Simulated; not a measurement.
# SrMg, PBE: a self-consistent calculation at fixed positions

Program: an electronic-structure code (development build), plane waves with its own PAW datasets. The cell is strained, with displaced atoms. It was generated, and needn't be a real material.

## Input

Lengths are in Å, energies in eV and positions fractional. Keys for the starting density, mixing and convergence are left out.

```yaml
crystal:
  lattice:
    - [3.822478, 0.101113, -0.081212]
    - [0.101113, 3.883525, 0.086182]
    - [-0.081212, 0.086182, 3.998058]
  atoms:
    - { symbol: Sr, position: [0.598475, 0.542153, 0.533838] }
    - { symbol: Mg, position: [0.920646, 0.968254, 0.972846] }
kpoints:
  mp_grid: { grid: [5, 5, 5], shift: [0.0, 0.0, 0.0] }
magnetization:
  spin_polarized: false
scf:
  occupations: { method: fermi_dirac, width: 0.053 }
  lower_state_search: "off"
hamiltonian:
  pseudopotentials: { kind: paw }
  xc: pbe
basis:
  ecutwfc: 420
```

## Result

- Free energy: -5466.9444 eV per cell, -2733.4722 eV per atom (its zero depends on the PAW datasets)
- Energy extrapolated to zero smearing: -5466.9373 eV per cell
- Valence electrons: 20
- k-points at the start of the run: 63
- Spin: not polarised

Electrons near each atom are the smooth valence density's integral over a sphere (radii in Å: Sr 1.40, Mg 1.40). The spheres may overlap, only waves up to 11 Å⁻¹ are summed, and the values aren't ionic charges.

| Atom | Electrons |
|---|---|
| Sr 1 | 8.15 |
| Mg 2 | 9.00 |

Long-wave Fourier components of the smooth valence density, as its integral over the cell times exp(-iG·r), in electrons:

| h k l | d, Å | Re | Im |
|---|---|---|---|
| 0 0 1 | 3.992 | 1.92 | 2.64 |
| 0 1 0 | 3.877 | 2.02 | 3.11 |
| 1 0 0 | 3.816 | 2.11 | 7.15 |
| 0 1 1 | 2.846 | 10.2 | 0.55 |
| 1 0 -1 | 2.820 | 10.4 | 0.53 |
| 1 1 0 | 2.796 | 7.90 | 1.14 |
| 0 1 -1 | 2.720 | 10.8 | -0.04 |
| 1 0 1 | 2.701 | 7.98 | 1.19 |
| 1 -1 0 | 2.649 | 10.1 | 0.60 |
| 1 1 1 | 2.291 | 2.47 | 7.55 |
| 1 1 -1 | 2.289 | 2.82 | 5.08 |
| 1 -1 -1 | 2.272 | 2.99 | 1.23 |
| 1 -1 1 | 2.148 | 2.96 | 4.20 |
| 0 0 2 | 1.996 | 7.52 | 0.98 |

This state isn't known to be the ground state.
